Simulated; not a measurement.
# NaFOH2, PBE: a self-consistent calculation at fixed positions

Program: an electronic-structure code (development build), plane waves with its own PAW datasets. The system is an isolated atom, molecule or cluster in a periodic box.

## Input

Lengths are in Å, energies in eV and positions fractional. Keys for the starting density, mixing and convergence are left out.

```yaml
crystal:
  lattice:
    - [11.184107, 0.0, 0.0]
    - [0.0, 13.649526, 0.0]
    - [0.0, 0.0, 14.2054]
  atoms:
    - { symbol: Na, position: [0.500848268, 0.531385684, 0.46200693] }
    - { symbol: F, position: [0.505979778, 0.632446956, 0.353170264] }
    - { symbol: O, position: [0.498088235, 0.423733247, 0.589538548] }
    - { symbol: H, position: [0.551423736, 0.426904476, 0.646829736] }
    - { symbol: H, position: [0.448576264, 0.367553044, 0.593627238] }
kpoints:
  mp_grid: { grid: [1, 1, 1], shift: [0.0, 0.0, 0.0] }
magnetization:
  spin_polarized: false
scf:
  occupations: { method: gaussian, width: 0.0433 }
  lower_state_search: "off"
hamiltonian:
  pseudopotentials: { kind: paw }
  xc: pbe
basis:
  ecutwfc: 420
```

## Result

- Free energy: -2894.4000 eV per cell, -578.8800 eV per atom (its zero depends on the PAW datasets)
- Energy extrapolated to zero smearing: -2894.4000 eV per cell
- Valence electrons: 24
- k-points at the start of the run: 1
- Spin: not polarised

Electrons near each atom are the smooth valence density's integral over a sphere (radii in Å: Na 1.40, F 0.96, O 0.95, H 0.66). The spheres may overlap, only waves up to 11 Å⁻¹ are summed, and the values aren't ionic charges.

| Atom | Electrons |
|---|---|
| Na 1 | 8.32 |
| F 2 | 6.63 |
| O 3 | 5.96 |
| H 4 | 0.93 |
| H 5 | 1.09 |

Long-wave Fourier components of the smooth valence density, as its integral over the cell times exp(-iG·r), in electrons:

| h k l | d, Å | Re | Im |
|---|---|---|---|
| 0 0 1 | 14.205 | -19.0 | -3.72 |
| 0 1 0 | 13.649 | -19.9 | 3.53 |
| 1 0 0 | 11.184 | -23.4 | 0.25 |
| 0 1 1 | 9.842 | 23.1 | 0.35 |
| 0 1 -1 | 9.842 | 9.38 | -4.10 |
| 1 0 1 | 8.787 | 18.8 | 3.56 |
| 1 0 -1 | 8.787 | 18.3 | -3.80 |
| 1 1 0 | 8.651 | 19.1 | -3.67 |
| 1 -1 0 | 8.651 | 19.7 | 3.28 |
| 1 1 1 | 7.389 | -22.5 | -0.12 |
| 1 1 -1 | 7.389 | -8.84 | 4.03 |
| 1 -1 1 | 7.389 | -9.55 | -4.12 |
| 1 -1 -1 | 7.389 | -22.6 | 0.59 |
| 0 0 2 | 7.103 | 7.79 | 3.96 |

This state isn't known to be the ground state.
